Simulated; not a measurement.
# Sr2MoMgO6, PBE: a self-consistent calculation at fixed positions

Program: an electronic-structure code (development build), plane waves with its own PAW datasets. The cell matches entry 4001302 of the Crystallography Open Database, at 0.978 times its volume per atom. It carries a charge of -2 e.

## Input

Lengths are in Å, energies in eV and positions fractional. Keys for the starting density, mixing and convergence are left out.

```yaml
crystal:
  lattice:
    - [0.000367, 5.525143, 0.0]
    - [5.525679, 0.0, 0.0]
    - [2.761122, 2.761936, -3.93043]
  atoms:
    - { symbol: Sr, position: [0.2477, 0.7505, 0.5028] }
    - { symbol: Sr, position: [0.7523, 0.2495, 0.4972] }
    - { symbol: Mo, position: [0.0, 0.0, 0.0] }
    - { symbol: Mg, position: [0.5, 0.5, 0.0] }
    - { symbol: O, position: [0.25133, 0.23293, 0.51034] }
    - { symbol: O, position: [0.74867, 0.76707, 0.48966] }
    - { symbol: O, position: [0.20984, 0.26875, 0.009] }
    - { symbol: O, position: [0.79016, 0.73125, 0.991] }
    - { symbol: O, position: [0.27428, 0.78411, 0.98446] }
    - { symbol: O, position: [0.72572, 0.21589, 0.01554] }
kpoints:
  mp_grid: { grid: [4, 4, 5], shift: [0.5, 0.5, 0.0] }
magnetization:
  spin_polarized: false
scf:
  occupations: { method: fermi_dirac }
  lower_state_search: "off"
hamiltonian:
  pseudopotentials: { kind: paw }
  xc: pbe
total_charge: -2
basis:
  ecutwfc: 420
```

## Result

- Free energy: -17358.7076 eV per cell, -1735.8708 eV per atom (its zero depends on the PAW datasets)
- Energy extrapolated to zero smearing: -17358.6051 eV per cell
- Valence electrons: 82
- k-points at the start of the run: 40
- Spin: not polarised

Electrons near each atom are the smooth valence density's integral over a sphere (radii in Å: Sr 1.40, Mo 1.40, Mg 1.40, O 0.95). The spheres may overlap, only waves up to 11 Å⁻¹ are summed, and the values aren't ionic charges.

| Atom | Electrons |
|---|---|
| Sr 1 | 8.19 |
| Sr 2 | 8.19 |
| Mo 3 | 14.23 |
| Mg 4 | 10.31 |
| O 5 | 5.82 |
| O 6 | 5.82 |
| O 7 | 5.83 |
| O 8 | 5.83 |
| O 9 | 5.83 |
| O 10 | 5.83 |

Long-wave Fourier components of the smooth valence density, as the integral over the cell of the density times exp(-iG·r), in electrons:

| h k l | d, Å | Re | Im |
|---|---|---|---|
| 0 1 0 | 4.522 | 4.34 | 0.00 |
| 1 0 0 | 4.521 | 3.25 | 0.00 |
| 1 0 1 | 4.520 | 4.45 | 0.00 |
| 0 1 1 | 4.519 | 0.71 | 0.00 |
| 0 0 1 | 3.930 | 15.7 | 0.00 |
| 1 1 1 | 3.907 | 15.4 | 0.00 |
| 1 -1 0 | 3.907 | 15.0 | 0.00 |
| 1 1 0 | 2.772 | 13.2 | 0.00 |
| 1 -1 1 | 2.771 | 13.5 | 0.00 |
| 1 -1 -1 | 2.771 | 12.9 | 0.00 |
| 1 1 2 | 2.770 | 13.6 | 0.00 |
| 0 2 1 | 2.763 | 14.4 | 0.00 |
| 2 0 1 | 2.763 | 14.6 | 0.00 |
| 0 1 -1 | 2.368 | 0.07 | 0.00 |

This state isn't known to be the ground state.
